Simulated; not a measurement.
# NiY2In8, r2SCAN: a self-consistent calculation at fixed positions

Program: an electronic-structure code (development build), plane waves with its own PAW datasets. The cell is a known structure type with other elements put in, then strained and with its atoms displaced. It was generated, and needn't be a real material.

## Input

Lengths are in Å, energies in eV and positions fractional. Keys for the starting density, mixing and convergence are left out.

```yaml
crystal:
  lattice:
    - [4.51858, 0.040388, 0.058816]
    - [0.040388, 4.487929, 0.047486]
    - [0.153876, 0.124233, 11.743112]
  atoms:
    - { symbol: Ni, position: [0.013476, 0.97731, 0.492153] }
    - { symbol: "Y", position: [0.988514, 0.939585, 0.796891] }
    - { symbol: "Y", position: [0.986405, 0.950643, 0.19682] }
    - { symbol: In, position: [0.41369, 0.973152, 0.00852] }
    - { symbol: In, position: [0.931972, 0.507969, 0.007854] }
    - { symbol: In, position: [0.989032, 0.505312, 0.641372] }
    - { symbol: In, position: [0.52725, 0.078455, 0.607249] }
    - { symbol: In, position: [0.010794, 0.549387, 0.378912] }
    - { symbol: In, position: [0.537468, 0.98281, 0.371409] }
    - { symbol: In, position: [0.565048, 0.447092, 0.791688] }
    - { symbol: In, position: [0.47552, 0.50214, 0.209523] }
kpoints:
  mp_grid: { grid: [4, 4, 2], shift: [0.5, 0.0, 0.5] }
magnetization:
  spin_polarized: false
scf:
  occupations: { method: fermi_dirac, width: 0.0441 }
  lower_state_search: "off"
hamiltonian:
  pseudopotentials: { kind: paw }
  xc: r2scan
basis:
  ecutwfc: 500
```

## Result

- Free energy: -58460.8184 eV per cell, -5314.6199 eV per atom (its zero depends on the PAW datasets)
- Energy extrapolated to zero smearing: -58460.8098 eV per cell
- Valence electrons: 144
- k-points at the start of the run: 16
- Spin: not polarised

Electrons near each atom are the smooth valence density's integral over a sphere (radii in Å: Ni 1.38, Y 1.40, In 1.40). The spheres may overlap, only waves up to 11 Å⁻¹ are summed, and the values aren't ionic charges.

| Atom | Electrons |
|---|---|
| Ni 1 | 17.78 |
| Y 2 | 9.03 |
| Y 3 | 9.09 |
| In 4 | 11.52 |
| In 5 | 11.53 |
| In 6 | 11.74 |
| In 7 | 11.63 |
| In 8 | 11.71 |
| In 9 | 11.70 |
| In 10 | 11.70 |
| In 11 | 11.63 |

Long-wave Fourier components of the smooth valence density, as its integral over the cell times exp(-iG·r), in electrons:

| h k l | d, Å | Re | Im |
|---|---|---|---|
| 0 0 1 | 11.738 | -15.2 | -2.21 |
| 0 0 2 | 5.869 | 5.41 | -0.56 |
| 1 0 0 | 4.517 | 12.9 | 5.30 |
| 0 1 0 | 4.487 | 9.71 | 6.23 |
| 1 0 1 | 4.253 | -19.9 | 0.21 |
| 0 1 1 | 4.220 | -8.41 | -2.04 |
| 1 0 -1 | 4.179 | -8.82 | -3.11 |
| 0 1 -1 | 4.162 | -24.8 | 4.19 |
| 0 0 3 | 3.913 | 4.38 | -6.10 |
| 1 0 2 | 3.625 | 14.9 | -3.44 |
| 0 1 2 | 3.601 | 16.4 | 4.40 |
| 1 0 -2 | 3.536 | 18.3 | -5.98 |
| 0 1 -2 | 3.529 | 28.0 | -0.47 |
| 1 1 0 | 3.211 | -3.03 | 6.51 |

This state isn't known to be the ground state.
